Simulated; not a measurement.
# Ta2B4, PBE: a self-consistent calculation at fixed positions

Program: an electronic-structure code (development build), plane waves with its own PAW datasets. The cell is strained, with displaced atoms. It was generated, and needn't be a real material.

## Input

Lengths are in Å, energies in eV and positions fractional. Keys for the starting density, mixing and convergence are left out.

```yaml
crystal:
  lattice:
    - [4.729394, 2.612471, 0.011819]
    - [-1.538423, 2.546581, 0.004203]
    - [0.003982, 0.007375, 3.265562]
  atoms:
    - { symbol: Ta, position: [0.001346, 0.969707, 0.023688] }
    - { symbol: Ta, position: [0.515869, 0.511388, 0.986357] }
    - { symbol: B, position: [0.126435, 0.367443, 0.516182] }
    - { symbol: B, position: [0.673678, 0.973762, 0.439759] }
    - { symbol: B, position: [0.312275, 0.977079, 0.40839] }
    - { symbol: B, position: [0.802995, 0.458378, 0.615407] }
kpoints:
  mp_grid: { grid: [4, 6, 6], shift: [0.0, 0.0, 0.0] }
magnetization:
  spin_polarized: false
scf:
  occupations: { method: fermi_dirac }
  lower_state_search: "off"
hamiltonian:
  pseudopotentials: { kind: paw }
  xc: pbe
basis:
  ecutwfc: 420
```

## Result

- Free energy: -20488.4010 eV per cell, -3414.7335 eV per atom (its zero depends on the PAW datasets)
- Energy extrapolated to zero smearing: -20488.3789 eV per cell
- Valence electrons: 38
- k-points at the start of the run: 76
- Spin: not polarised

Electrons near each atom are the smooth valence density's integral over a sphere (radii in Å: Ta 1.40, B 1.15). The spheres may overlap, only waves up to 11 Å⁻¹ are summed, and the values aren't ionic charges.

| Atom | Electrons |
|---|---|
| Ta 1 | 12.08 |
| Ta 2 | 11.93 |
| B 3 | 3.65 |
| B 4 | 3.61 |
| B 5 | 3.52 |
| B 6 | 3.81 |

Long-wave Fourier components of the smooth valence density, as the integral over the cell of the density times exp(-iG·r), in electrons:

| h k l | d, Å | Re | Im |
|---|---|---|---|
| 1 0 0 | 5.399 | 0.51 | 1.41 |
| 0 0 1 | 3.265 | 8.93 | -0.74 |
| 0 1 0 | 2.973 | 0.40 | 0.68 |
| 1 0 1 | 2.800 | -1.36 | -0.04 |
| 1 0 -1 | 2.789 | 0.81 | 1.08 |
| 2 0 0 | 2.699 | 8.84 | -1.95 |
| 1 -1 0 | 2.648 | 9.65 | -0.96 |
| 1 1 0 | 2.563 | 8.42 | -1.41 |
| 0 1 1 | 2.201 | 0.07 | -0.65 |
| 0 1 -1 | 2.195 | -0.81 | 3.96 |
| 2 0 1 | 2.085 | 8.40 | -0.49 |
| 2 0 -1 | 2.076 | 8.50 | -0.09 |
| 1 -1 -1 | 2.057 | 7.59 | -0.96 |
| 1 -1 1 | 2.056 | 7.93 | -1.38 |

This state isn't known to be the ground state.
